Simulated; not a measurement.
# Sn2Co2Cr2, a composed functional: a self-consistent calculation at fixed positions

Program: an electronic-structure code (development build), plane waves with its own PAW datasets. The cell is a known structure type with other elements put in, then strained and with its atoms displaced. It was generated, and needn't be a real material.

## Input

Lengths are in Å, energies in eV and positions fractional. Keys for the starting density, mixing and convergence are left out.

```yaml
crystal:
  lattice:
    - [4.291333, -0.055334, 0.050777]
    - [-2.193587, 3.688286, 0.02139]
    - [0.063844, 0.067915, 5.48602]
  atoms:
    - { symbol: Sn, position: [0.365981, 0.669692, 0.756423] }
    - { symbol: Sn, position: [0.637092, 0.322546, 0.261113] }
    - { symbol: Co, position: [0.356307, 0.625514, 0.247973] }
    - { symbol: Co, position: [0.631192, 0.314449, 0.720152] }
    - { symbol: Cr, position: [0.023036, 0.032484, 0.024122] }
    - { symbol: Cr, position: [0.039598, 0.049065, 0.505631] }
kpoints:
  mp_grid: { grid: [5, 5, 4], shift: [0.5, 0.0, 0.0] }
magnetization:
  spin_polarized: false
scf:
  occupations: { method: methfessel_paxton, width: 0.0144 }
  lower_state_search: "off"
hamiltonian:
  pseudopotentials: { kind: paw }
  xc:
    exchange: { pbe: { weight: 1.0, kappa: 0.458, mu: 0.1561 } }
    correlation: pbesol
basis:
  ecutwfc: 420
```

## Result

- Free energy: -28862.2994 eV per cell, -4810.3832 eV per atom (its zero depends on the PAW datasets)
- Energy extrapolated to zero smearing: -28862.2994 eV per cell
- Valence electrons: 90
- k-points at the start of the run: 51
- Spin: not polarised

Electrons near each atom are the smooth valence density's integral over a sphere (radii in Å: Sn 1.40, Co 1.39, Cr 1.40). The spheres may overlap, only waves up to 11 Å⁻¹ are summed, and the values aren't ionic charges.

| Atom | Electrons |
|---|---|
| Sn 1 | 12.68 |
| Sn 2 | 12.84 |
| Co 3 | 17.17 |
| Co 4 | 17.08 |
| Cr 5 | 13.41 |
| Cr 6 | 13.51 |

Long-wave Fourier components of the smooth valence density, as its integral over the cell times exp(-iG·r), in electrons:

| h k l | d, Å | Re | Im |
|---|---|---|---|
| 0 0 1 | 5.484 | -3.16 | -1.67 |
| 1 -1 0 | 3.744 | 7.03 | 2.63 |
| 0 1 0 | 3.659 | -3.58 | -8.53 |
| 1 0 0 | 3.659 | -9.83 | -4.75 |
| 1 -1 1 | 3.103 | 9.74 | -1.01 |
| 1 0 1 | 3.091 | -5.11 | -3.47 |
| 1 -1 -1 | 3.081 | -7.83 | 7.44 |
| 0 1 1 | 3.080 | 6.76 | 6.78 |
| 0 1 -1 | 3.008 | -4.69 | 1.47 |
| 1 0 -1 | 2.998 | 8.66 | 0.27 |
| 0 0 2 | 2.742 | -21.1 | -6.35 |
| 1 0 2 | 2.230 | 36.8 | -2.55 |
| 0 1 2 | 2.222 | 26.7 | -3.57 |
| 1 -1 2 | 2.220 | 20.8 | -2.40 |

This state isn't known to be the ground state.
